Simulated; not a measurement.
# Ba4Ni4Ge4Pt, PBE: a self-consistent calculation at fixed positions

Program: an electronic-structure code (development build), plane waves with its own PAW datasets. The cell is a crystal's, with a point defect. It was generated, and needn't be a real material.

## Input

Lengths are in Å, energies in eV and positions fractional. Keys for the starting density, mixing and convergence are left out.

```yaml
crystal:
  lattice:
    - [6.113643, 0.088613, -0.066412]
    - [0.062277, 4.296119, -0.036758]
    - [-0.133436, -0.105088, 12.212432]
  atoms:
    - { symbol: Ba, position: [0.121071, 0.244895, 0.350563] }
    - { symbol: Ba, position: [0.386748, 0.74374, 0.856149] }
    - { symbol: Ba, position: [0.617513, 0.251846, 0.146248] }
    - { symbol: Ba, position: [0.876362, 0.742305, 0.648103] }
    - { symbol: Ni, position: [0.100086, 0.249602, 0.041469] }
    - { symbol: Ni, position: [0.402294, 0.763935, 0.542884] }
    - { symbol: Ni, position: [0.593368, 0.243796, 0.460488] }
    - { symbol: Ni, position: [0.899116, 0.7522, 0.957356] }
    - { symbol: Ge, position: [0.362243, 0.247011, 0.62365] }
    - { symbol: Ge, position: [0.125134, 0.742096, 0.118972] }
    - { symbol: Ge, position: [0.869856, 0.25584, 0.879961] }
    - { symbol: Ge, position: [0.626719, 0.748564, 0.377681] }
    - { symbol: Pt, position: [0.896651, 0.757579, 0.255585] }
kpoints:
  mp_grid: { grid: [3, 4, 2], shift: [0.0, 0.5, 0.5] }
magnetization:
  spin_polarized: false
scf:
  occupations: { method: fermi_dirac }
  lower_state_search: "off"
hamiltonian:
  pseudopotentials: { kind: paw }
  xc: pbe
basis:
  ecutwfc: 420
```

## Result

- Free energy: -76865.1928 eV per cell, -5912.7071 eV per atom (its zero depends on the PAW datasets)
- Energy extrapolated to zero smearing: -76865.0663 eV per cell
- Valence electrons: 186
- k-points at the start of the run: 12
- Spin: not polarised

Electrons near each atom are the smooth valence density's integral over a sphere (radii in Å: Ba 1.40, Ni 1.38, Ge 1.40, Pt 1.40). The spheres may overlap, only waves up to 11 Å⁻¹ are summed, and the values aren't ionic charges.

| Atom | Electrons |
|---|---|
| Ba 1 | 7.53 |
| Ba 2 | 7.37 |
| Ba 3 | 7.44 |
| Ba 4 | 7.38 |
| Ni 5 | 17.71 |
| Ni 6 | 17.68 |
| Ni 7 | 17.67 |
| Ni 8 | 17.71 |
| Ge 9 | 12.98 |
| Ge 10 | 13.51 |
| Ge 11 | 13.03 |
| Ge 12 | 13.34 |
| Pt 13 | 17.52 |

Long-wave Fourier components of the smooth valence density, as its integral over the cell times exp(-iG·r), in electrons:

| h k l | d, Å | Re | Im |
|---|---|---|---|
| 0 0 1 | 12.209 | 0.09 | -16.9 |
| 1 0 0 | 6.111 | 12.2 | 9.19 |
| 0 0 2 | 6.104 | 36.5 | 0.76 |
| 1 0 -1 | 5.512 | 54.7 | 12.9 |
| 1 0 1 | 5.418 | 72.7 | -11.7 |
| 1 0 -2 | 4.366 | 26.0 | -9.23 |
| 0 1 0 | 4.294 | 1.64 | 13.8 |
| 1 0 2 | 4.273 | -48.7 | -8.16 |
| 0 1 -1 | 4.072 | -14.4 | 0.16 |
| 0 0 3 | 4.070 | 2.51 | 14.4 |
| 0 1 1 | 4.030 | 9.26 | -0.89 |
| 1 1 0 | 3.562 | -10.5 | 9.48 |
| 0 1 -2 | 3.540 | 2.59 | -12.1 |
| 0 1 2 | 3.485 | -0.10 | -12.4 |

This state isn't known to be the ground state.
